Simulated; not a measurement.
# N2NdSnMn3, r2SCAN +U: a self-consistent calculation at fixed positions

Program: an electronic-structure code (development build), plane waves with its own PAW datasets. The cell is a stack of two films. It was generated, and needn't be a real material.

## Input

Lengths are in Å, energies in eV and positions fractional. Keys for the starting density, mixing and convergence are left out.

```yaml
crystal:
  lattice:
    - [3.872575, -0.164245, 0.026386]
    - [0.164245, -3.6106, -0.001142]
    - [0.051971, 0.002249, 7.656516]
  atoms:
    - { symbol: "N", position: [0.531058, 0.242113, 0.157954] }
    - { symbol: Nd, position: [0.039567, 0.694043, 0.175076], spin: 3.0 }
    - { symbol: Sn, position: [0.26493, 0.37088, 0.825842] }
    - { symbol: Mn, position: [0.2573, 0.872642, 0.523002], spin: 4.5 }
    - { symbol: Mn, position: [0.718459, 0.902469, 0.81167], spin: 4.5 }
    - { symbol: Mn, position: [0.699669, 0.385752, 0.52929], spin: 4.5 }
    - { symbol: "N", position: [0.728173, 0.891076, 0.539564] }
kpoints:
  mp_grid: { grid: [5, 5, 3], shift: [0.0, 0.5, 0.5] }
magnetization:
  spin_polarized: true
scf:
  occupations: { method: gaussian, width: 0.0618 }
hamiltonian:
  pseudopotentials: { kind: paw }
  xc: r2scan
  hubbard:
    projectors: all-electron-ortho-atomic
    sites:
      - { species: Mn, l: d, u_eff: 5.69 }
      - { species: Nd, l: f, u_eff: 2.72 }
basis:
  ecutwfc: 500
```

## Result

- Free energy: -25858.7801 eV per cell, -3694.1114 eV per atom (its zero depends on the PAW datasets)
- Energy extrapolated to zero smearing: -25858.7784 eV per cell
- Valence electrons: 83
- k-points at the start of the run: 38
- Spin: collinear
- Total spin moment of the cell: about 7.2 μB

Electrons near each atom are the smooth valence density's integral over a sphere (radii in Å: N 1.02, Nd 1.40, Sn 1.40, Mn 1.40). The spheres may overlap, only waves up to 11 Å⁻¹ are summed, and the values aren't ionic charges. The spin moments are the program's own, from other spheres that don't overlap.

| Atom | Electrons | Spin moment, μB |
|---|---|---|
| N 1 | 4.62 | -0.14 |
| Nd 2 | 11.52 | 2.97 |
| Sn 3 | 12.70 | -0.08 |
| Mn 4 | 14.87 | -3.54 |
| Mn 5 | 14.52 | 3.84 |
| Mn 6 | 15.30 | 3.40 |
| N 7 | 5.39 | -0.01 |

Long-wave Fourier components of the smooth valence density, as its integral over the cell times exp(-iG·r), in electrons:

| h k l | d, Å | Re | Im |
|---|---|---|---|
| 0 0 1 | 7.656 | -12.9 | 15.1 |
| 1 0 0 | 3.861 | -3.85 | 3.80 |
| 0 0 2 | 3.828 | 4.99 | -3.86 |
| 0 1 0 | 3.600 | 2.58 | 6.35 |
| 1 0 1 | 3.466 | 0.20 | -10.6 |
| 1 0 -1 | 3.429 | 8.84 | 3.44 |
| 0 1 -1 | 3.260 | -5.10 | -7.66 |
| 0 1 1 | 3.256 | -0.26 | 2.71 |
| 1 1 0 | 2.756 | 0.47 | 11.6 |
| 1 0 2 | 2.737 | -2.88 | -1.88 |
| 1 0 -2 | 2.700 | -4.65 | 2.23 |
| 0 1 -2 | 2.625 | -2.29 | -2.50 |
| 0 1 2 | 2.621 | 2.47 | 2.13 |
| 1 1 1 | 2.601 | -19.0 | 9.85 |

This state isn't known to be the ground state. An open f shell has many self-consistent states, and a run often ends in a higher one.
